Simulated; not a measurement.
# Hg2, r2SCAN: a self-consistent calculation at fixed positions

Program: an electronic-structure code (development build), plane waves with its own PAW datasets. The cell is a crystal's, with a point defect. It was generated, and needn't be a real material.

## Input

Lengths are in Å, energies in eV and positions fractional. Keys for the starting density, mixing and convergence are left out.

```yaml
crystal:
  lattice:
    - [4.91873, -0.015099, -0.119692]
    - [-2.472441, 4.209679, 0.090259]
    - [-0.088709, 0.026027, 3.585523]
  atoms:
    - { symbol: Hg, position: [0.366621, 0.694776, 0.46894] }
    - { symbol: Hg, position: [0.690532, 0.309296, 0.55608] }
kpoints:
  mp_grid: { grid: [4, 4, 5], shift: [0.5, 0.5, 0.0] }
magnetization:
  spin_polarized: false
scf:
  occupations: { method: gaussian, width: 0.1842 }
  lower_state_search: "off"
hamiltonian:
  pseudopotentials: { kind: paw }
  xc: r2scan
basis:
  ecutwfc: 500
```

## Result

- Free energy: -27655.1182 eV per cell, -13827.5591 eV per atom (its zero depends on the PAW datasets)
- Energy extrapolated to zero smearing: -27655.1166 eV per cell
- Valence electrons: 40
- k-points at the start of the run: 40
- Spin: not polarised

Electrons near each atom are the smooth valence density's integral over a sphere (radii in Å: Hg 1.40). The spheres may overlap, only waves up to 11 Å⁻¹ are summed, and the values aren't ionic charges.

| Atom | Electrons |
|---|---|
| Hg 1 | 18.58 |
| Hg 2 | 18.58 |

Long-wave Fourier components of the smooth valence density, as its integral over the cell times exp(-iG·r), in electrons:

| h k l | d, Å | Re | Im |
|---|---|---|---|
| 1 -1 0 | 4.253 | -18.8 | 3.16 |
| 1 0 0 | 4.232 | -16.1 | 2.91 |
| 0 1 0 | 4.202 | -10.9 | 0.14 |
| 0 0 1 | 3.582 | -27.3 | 2.15 |
| 1 -1 -1 | 2.809 | 8.84 | -0.78 |
| 1 0 -1 | 2.783 | 17.2 | -1.74 |
| 0 1 1 | 2.745 | 13.7 | -1.25 |
| 0 1 -1 | 2.707 | 1.94 | 0.13 |
| 1 0 1 | 2.688 | 6.05 | -1.60 |
| 1 -1 1 | 2.675 | 17.6 | -4.41 |
| 2 -1 0 | 2.457 | 19.3 | -6.96 |
| 1 -2 0 | 2.439 | 19.3 | -2.99 |
| 1 1 0 | 2.428 | 19.5 | -3.80 |
| 2 -2 0 | 2.126 | -4.03 | 1.40 |

This state isn't known to be the ground state.
